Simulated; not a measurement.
# Lu2Al15InFe8, r2SCAN: a self-consistent calculation at fixed positions

Program: an electronic-structure code (development build), plane waves with its own PAW datasets. The cell is a crystal's, with a point defect. It was generated, and needn't be a real material.

## Input

Lengths are in Å, energies in eV and positions fractional. Keys for the starting density, mixing and convergence are left out.

```yaml
crystal:
  lattice:
    - [-4.395251, 4.305389, 7.534662]
    - [4.361739, -4.314616, 2.497551]
    - [4.346106, 4.29437, 2.48957]
  atoms:
    - { symbol: Lu, position: [0.056107, 0.978823, 0.988487] }
    - { symbol: Lu, position: [0.50742, 0.480861, 0.986771] }
    - { symbol: Al, position: [0.383204, 0.153192, 0.756612] }
    - { symbol: Al, position: [0.88803, 0.67367, 0.730734] }
    - { symbol: In, position: [0.219836, 0.426754, 0.785982] }
    - { symbol: Al, position: [0.732379, 0.946686, 0.806988] }
    - { symbol: Al, position: [0.176453, 0.326002, 0.202598] }
    - { symbol: Al, position: [0.663865, 0.912079, 0.192073] }
    - { symbol: Al, position: [0.241588, 0.980318, 0.210982] }
    - { symbol: Al, position: [0.772647, 0.509372, 0.22705] }
    - { symbol: Al, position: [0.338172, 0.705064, 0.316938] }
    - { symbol: Al, position: [0.838144, 0.163662, 0.338986] }
    - { symbol: Al, position: [0.024059, 0.64431, 0.389552] }
    - { symbol: Al, position: [0.488603, 0.124501, 0.383935] }
    - { symbol: Al, position: [0.193055, 0.8172, 0.689208] }
    - { symbol: Al, position: [0.668194, 0.3533, 0.67269] }
    - { symbol: Al, position: [0.007624, 0.360964, 0.649169] }
    - { symbol: Al, position: [0.502099, 0.845036, 0.697838] }
    - { symbol: Fe, position: [0.007842, 0.027167, 0.469281] }
    - { symbol: Fe, position: [0.52185, 0.528605, 0.447101] }
    - { symbol: Fe, position: [0.260432, 0.763671, 0.995407] }
    - { symbol: Fe, position: [0.758349, 0.284202, 0.053341] }
    - { symbol: Fe, position: [0.254806, 0.287499, 0.514023] }
    - { symbol: Fe, position: [0.737015, 0.771559, 0.52185] }
    - { symbol: Fe, position: [0.996855, 0.513036, 0.053881] }
    - { symbol: Fe, position: [0.482178, 0.965619, 0.997714] }
kpoints:
  mp_grid: { grid: [2, 3, 3], shift: [0.0, 0.5, 0.0] }
magnetization:
  spin_polarized: false
scf:
  occupations: { method: gaussian, width: 0.0481 }
  lower_state_search: "off"
hamiltonian:
  pseudopotentials: { kind: paw }
  xc: r2scan
basis:
  ecutwfc: 500
```

## Result

- Free energy: -79085.5174 eV per cell, -3041.7507 eV per atom (its zero depends on the PAW datasets)
- Energy extrapolated to zero smearing: -79085.4991 eV per cell
- Valence electrons: 236
- k-points at the start of the run: 10
- Spin: not polarised

Electrons near each atom are the smooth valence density's integral over a sphere (radii in Å: Lu 1.40, Al 1.40, In 1.40, Fe 1.40). The spheres may overlap, only waves up to 11 Å⁻¹ are summed, and the values aren't ionic charges.

| Atom | Electrons |
|---|---|
| Lu 1 | 23.11 |
| Lu 2 | 22.95 |
| Al 3 | 2.67 |
| Al 4 | 2.47 |
| In 5 | 12.21 |
| Al 6 | 2.46 |
| Al 7 | 2.56 |
| Al 8 | 2.54 |
| Al 9 | 2.86 |
| Al 10 | 2.96 |
| Al 11 | 2.53 |
| Al 12 | 2.50 |
| Al 13 | 2.57 |
| Al 14 | 2.26 |
| Al 15 | 2.44 |
| Al 16 | 2.25 |
| Al 17 | 2.41 |
| Al 18 | 2.60 |
| Fe 19 | 16.02 |
| Fe 20 | 15.82 |
| Fe 21 | 16.54 |
| Fe 22 | 16.20 |
| Fe 23 | 16.29 |
| Fe 24 | 16.07 |
| Fe 25 | 16.16 |
| Fe 26 | 16.42 |

Long-wave Fourier components of the smooth valence density, as its integral over the cell times exp(-iG·r), in electrons:

| h k l | d, Å | Re | Im |
|---|---|---|---|
| 1 0 0 | 8.722 | -1.12 | -17.5 |
| 1 -1 0 | 6.139 | 36.7 | 0.41 |
| 0 1 0 | 6.120 | -10.4 | 1.57 |
| 0 0 1 | 6.117 | 40.9 | 0.02 |
| 1 0 1 | 6.099 | 12.4 | -14.7 |
| 0 1 1 | 5.017 | -2.62 | 3.29 |
| 1 -1 -1 | 4.362 | -54.7 | -29.6 |
| 2 0 0 | 4.361 | 23.5 | -18.2 |
| 2 -1 0 | 4.358 | 2.57 | -11.0 |
| 1 0 -1 | 4.349 | -14.7 | -8.34 |
| 1 1 0 | 4.338 | 30.0 | -8.00 |
| 1 1 1 | 4.336 | 27.7 | -21.0 |
| 2 0 1 | 4.330 | 34.7 | -16.9 |
| 1 -1 1 | 4.304 | -69.9 | -9.76 |

This state isn't known to be the ground state.
